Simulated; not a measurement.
# MgZnCu, PBE: a self-consistent calculation at fixed positions

Program: an electronic-structure code (development build), plane waves with its own PAW datasets. The cell is a known structure type with other elements put in, at an estimated volume. It was generated, and needn't be a real material.

## Input

Lengths are in Å, energies in eV and positions fractional. Keys for the starting density, mixing and convergence are left out.

```yaml
crystal:
  lattice:
    - [0.0, 2.891868, 2.891868]
    - [2.891868, 0.0, 2.891868]
    - [2.891868, 2.891868, 0.0]
  atoms:
    - { symbol: Mg, position: [0.5, 0.5, 0.5] }
    - { symbol: Zn, position: [0.25, 0.25, 0.25] }
    - { symbol: Cu, position: [0.0, 0.0, 0.0] }
kpoints:
  mp_grid: { grid: [5, 5, 5], shift: [0.0, 0.0, 0.0] }
magnetization:
  spin_polarized: false
scf:
  occupations: { method: tetrahedron }
  lower_state_search: "off"
hamiltonian:
  pseudopotentials: { kind: paw }
  xc: pbe
basis:
  ecutwfc: 420
```

## Result

- Free energy: -11867.4159 eV per cell, -3955.8053 eV per atom (its zero depends on the PAW datasets)
- Valence electrons: 41
- k-points at the start of the run: 10
- Spin: not polarised

Electrons near each atom are the smooth valence density's integral over a sphere (radii in Å: Mg 1.40, Zn 1.40, Cu 1.40). The spheres may overlap, only waves up to 11 Å⁻¹ are summed, and the values aren't ionic charges.

| Atom | Electrons |
|---|---|
| Mg 1 | 9.06 |
| Zn 2 | 11.52 |
| Cu 3 | 18.48 |

Long-wave Fourier components of the smooth valence density, as the integral over the cell of the density times exp(-iG·r), in electrons:

| h k l | d, Å | Re | Im |
|---|---|---|---|
| 0 0 1 | 3.339 | 7.81 | -8.89 |
| 0 1 0 | 3.339 | 7.81 | -8.89 |
| 1 0 0 | 3.339 | 7.81 | -8.89 |
| 1 1 1 | 3.339 | 7.81 | 8.89 |
| 0 1 1 | 2.892 | 13.0 | 0.00 |
| 1 0 1 | 2.892 | 13.0 | 0.00 |
| 1 1 0 | 2.892 | 13.0 | 0.00 |
| 0 1 -1 | 2.045 | 23.8 | 0.00 |
| 1 0 -1 | 2.045 | 23.8 | 0.00 |
| 1 1 2 | 2.045 | 23.8 | 0.00 |
| 1 2 1 | 2.045 | 23.8 | 0.00 |
| 1 -1 0 | 2.045 | 23.8 | 0.00 |
| 2 1 1 | 2.045 | 23.8 | 0.00 |
| 0 1 2 | 1.744 | 4.84 | 5.57 |

This state isn't known to be the ground state.
